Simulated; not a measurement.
# UO2, r2SCANh: a self-consistent calculation at fixed positions

Program: an electronic-structure code (development build), plane waves with its own PAW datasets. The cell is a known structure type with other elements put in, at an estimated volume. It was generated, and needn't be a real material.

## Input

Lengths are in Å, energies in eV and positions fractional. Keys for the starting density, mixing and convergence are left out.

```yaml
crystal:
  lattice:
    - [0.0, 2.770117, 2.770117]
    - [2.770117, 0.0, 2.770117]
    - [2.770117, 2.770117, 0.0]
  atoms:
    - { symbol: U, position: [0.0, 0.0, 0.0], spin: 2.0 }
    - { symbol: O, position: [0.25, 0.25, 0.25], spin: 0.0 }
    - { symbol: O, position: [0.75, 0.75, 0.75], spin: 0.0 }
kpoints:
  mp_grid: { grid: [6, 6, 6], shift: [0, 0, 0] }
magnetization:
  spin_polarized: true
scf:
  occupations: { method: fermi_dirac, width: 0.0346 }
hamiltonian:
  pseudopotentials: { kind: paw }
  xc: r2scanh
basis:
  ecutwfc: 500
```

## Result

- Free energy: -15239.6832 eV per cell, -5079.8944 eV per atom (its zero depends on the PAW datasets)
- Energy extrapolated to zero smearing: -15239.6832 eV per cell
- Valence electrons: 26
- k-points at the start of the run: 16
- Spin: collinear
- Total spin moment of the cell: about 2.0 μB

Electrons near each atom are the smooth valence density's integral over a sphere (radii in Å: U 1.40, O 0.95). The spheres may overlap, only waves up to 11 Å⁻¹ are summed, and the values aren't ionic charges. The spin moments are the program's own, from other spheres that don't overlap.

| Atom | Electrons | Spin moment, μB |
|---|---|---|
| U 1 | 10.79 | 1.76 |
| O 2 | 5.76 | -0.01 |
| O 3 | 5.76 | -0.01 |

Long-wave Fourier components of the smooth valence density, as the integral over the cell of the density times exp(-iG·r), in electrons:

| h k l | d, Å | Re | Im |
|---|---|---|---|
| 0 0 1 | 3.199 | 6.09 | 0.00 |
| 0 1 0 | 3.199 | 6.09 | 0.00 |
| 1 0 0 | 3.199 | 6.07 | 0.00 |
| 1 1 1 | 3.199 | 6.07 | 0.00 |
| 0 1 1 | 2.770 | -3.88 | 0.00 |
| 1 0 1 | 2.770 | -3.92 | 0.00 |
| 1 1 0 | 2.770 | -3.92 | 0.00 |
| 0 1 -1 | 1.959 | 7.94 | 0.00 |
| 1 0 -1 | 1.959 | 7.84 | 0.00 |
| 1 1 2 | 1.959 | 7.83 | 0.00 |
| 1 2 1 | 1.959 | 7.83 | 0.00 |
| 1 -1 0 | 1.959 | 7.84 | 0.00 |
| 2 1 1 | 1.959 | 7.81 | 0.00 |
| 0 1 2 | 1.670 | 0.87 | 0.00 |

This state isn't known to be the ground state. An open f shell has many self-consistent states, and a run often ends in a higher one.
